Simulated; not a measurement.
# Pb4As6, PBE: a self-consistent calculation at fixed positions

Program: an electronic-structure code (development build), plane waves with its own PAW datasets. The cell is a known structure type with other elements put in, then strained and with its atoms displaced. It was generated, and needn't be a real material.

## Input

Lengths are in Å, energies in eV and positions fractional. Keys for the starting density, mixing and convergence are left out.

```yaml
crystal:
  lattice:
    - [6.038565, -0.163635, 0.130598]
    - [-0.163635, 6.409219, -0.011236]
    - [0.130598, -0.011236, 6.128966]
  atoms:
    - { symbol: Pb, position: [0.517955, 0.525199, 0.487629] }
    - { symbol: Pb, position: [0.555959, 0.042578, 0.068492] }
    - { symbol: Pb, position: [0.027419, 0.030192, 0.508336] }
    - { symbol: Pb, position: [0.981531, 0.510513, 0.96995] }
    - { symbol: As, position: [0.229114, 0.791799, 0.782413] }
    - { symbol: As, position: [0.336138, 0.754199, 0.204588] }
    - { symbol: As, position: [0.766407, 0.219901, 0.72668] }
    - { symbol: As, position: [0.232369, 0.255234, 0.750012] }
    - { symbol: As, position: [0.829939, 0.287071, 0.269142] }
    - { symbol: As, position: [0.720445, 0.710508, 0.235751] }
kpoints:
  mp_grid: { grid: [3, 3, 3], shift: [0.5, 0.5, 0.0] }
magnetization:
  spin_polarized: false
scf:
  occupations: { method: fermi_dirac, width: 0.0378 }
  lower_state_search: "off"
hamiltonian:
  pseudopotentials: { kind: paw }
  xc: pbe
basis:
  ecutwfc: 420
```

## Result

- Free energy: -76749.6354 eV per cell, -7674.9635 eV per atom (its zero depends on the PAW datasets)
- Energy extrapolated to zero smearing: -76749.6243 eV per cell
- Valence electrons: 146
- k-points at the start of the run: 14
- Spin: not polarised

Electrons near each atom are the smooth valence density's integral over a sphere (radii in Å: Pb 1.40, As 1.40). The spheres may overlap, only waves up to 11 Å⁻¹ are summed, and the values aren't ionic charges.

| Atom | Electrons |
|---|---|
| Pb 1 | 12.40 |
| Pb 2 | 12.39 |
| Pb 3 | 12.46 |
| Pb 4 | 12.41 |
| As 5 | 14.09 |
| As 6 | 14.42 |
| As 7 | 14.28 |
| As 8 | 14.20 |
| As 9 | 14.38 |
| As 10 | 14.65 |

Long-wave Fourier components of the smooth valence density, as its integral over the cell times exp(-iG·r), in electrons:

| h k l | d, Å | Re | Im |
|---|---|---|---|
| 0 1 0 | 6.402 | -0.91 | -3.00 |
| 0 0 1 | 6.125 | 2.88 | -2.70 |
| 1 0 0 | 6.028 | 2.26 | 4.81 |
| 1 -1 0 | 4.509 | -21.0 | 8.79 |
| 0 1 -1 | 4.430 | -23.8 | 2.82 |
| 0 1 1 | 4.422 | 22.7 | 14.4 |
| 1 0 1 | 4.391 | 24.7 | 11.2 |
| 1 1 0 | 4.278 | 21.1 | -22.0 |
| 1 0 -1 | 4.207 | -26.8 | -15.8 |
| 1 -1 1 | 3.690 | -28.0 | -0.58 |
| 1 -1 -1 | 3.575 | -42.4 | -2.75 |
| 1 1 1 | 3.556 | -44.5 | 12.6 |
| 1 1 -1 | 3.460 | -15.4 | 3.17 |
| 0 2 0 | 3.201 | -28.5 | -8.17 |

This state isn't known to be the ground state.
